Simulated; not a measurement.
# Te2Ba6Fe, PBE: a self-consistent calculation at fixed positions

Program: an electronic-structure code (development build), plane waves with its own PAW datasets. The cell is a known structure type with other elements put in, then strained and with its atoms displaced. It was generated, and needn't be a real material.

## Input

Lengths are in Å, energies in eV and positions fractional. Keys for the starting density, mixing and convergence are left out.

```yaml
crystal:
  lattice:
    - [8.879291, 0.010901, 0.029866]
    - [-4.430205, 7.704521, 0.025208]
    - [0.014544, 0.022572, 4.355568]
  atoms:
    - { symbol: Te, position: [0.334987, 0.664713, 0.990383] }
    - { symbol: Te, position: [0.663618, 0.337048, 0.004163] }
    - { symbol: Ba, position: [0.601967, 0.005718, 0.503373] }
    - { symbol: Ba, position: [0.394444, 0.398984, 0.495425] }
    - { symbol: Ba, position: [0.00409, 0.606357, 0.497648] }
    - { symbol: Fe, position: [0.996029, 0.99375, 0.51213], spin: 4.0 }
    - { symbol: Ba, position: [0.233224, 0.006813, 0.001351] }
    - { symbol: Ba, position: [0.761333, 0.754844, 0.008843] }
    - { symbol: Ba, position: [0.004346, 0.24207, 0.99484] }
kpoints:
  mp_grid: { grid: [3, 3, 4], shift: [0.5, 0.5, 0.0] }
magnetization:
  spin_polarized: true
scf:
  occupations: { method: gaussian, width: 0.0373 }
hamiltonian:
  pseudopotentials: { kind: paw }
  xc: pbe
basis:
  ecutwfc: 420
```

## Result

- Free energy: -54140.9433 eV per cell, -6015.6604 eV per atom (its zero depends on the PAW datasets)
- Energy extrapolated to zero smearing: -54140.9398 eV per cell
- Valence electrons: 108
- k-points at the start of the run: 19
- Spin: collinear
- Total spin moment of the cell: about -0.9 μB

Electrons near each atom are the smooth valence density's integral over a sphere (radii in Å: Te 1.40, Ba 1.40, Fe 1.40). The spheres may overlap, only waves up to 11 Å⁻¹ are summed, and the values aren't ionic charges. The spin moments are the program's own, from other spheres that don't overlap.

| Atom | Electrons | Spin moment, μB |
|---|---|---|
| Te 1 | 14.23 | -0.02 |
| Te 2 | 14.24 | -0.02 |
| Ba 3 | 7.43 | -0.16 |
| Ba 4 | 7.46 | -0.15 |
| Ba 5 | 7.44 | -0.17 |
| Fe 6 | 15.47 | 1.74 |
| Ba 7 | 7.52 | -0.13 |
| Ba 8 | 7.51 | -0.12 |
| Ba 9 | 7.50 | -0.13 |

Long-wave Fourier components of the smooth valence density, as its integral over the cell times exp(-iG·r), in electrons:

| h k l | d, Å | Re | Im |
|---|---|---|---|
| 0 1 0 | 7.710 | 4.23 | 0.26 |
| 1 0 0 | 7.703 | 5.13 | -0.25 |
| 1 -1 0 | 7.687 | 6.48 | -0.65 |
| 1 1 0 | 4.453 | 25.6 | 2.76 |
| 1 -2 0 | 4.444 | 25.4 | 0.88 |
| 2 -1 0 | 4.440 | 26.6 | -1.94 |
| 0 0 1 | 4.355 | 10.8 | 1.15 |
| 0 2 0 | 3.855 | 4.89 | 0.06 |
| 2 0 0 | 3.851 | 4.93 | -0.26 |
| 2 -2 0 | 3.843 | 3.72 | -1.31 |
| 1 0 1 | 3.809 | -15.0 | 0.62 |
| 0 1 1 | 3.809 | -16.9 | 0.41 |
| 1 -1 1 | 3.790 | -15.7 | 0.28 |
| 1 -1 -1 | 3.788 | -13.4 | -0.46 |

This state isn't known to be the ground state.
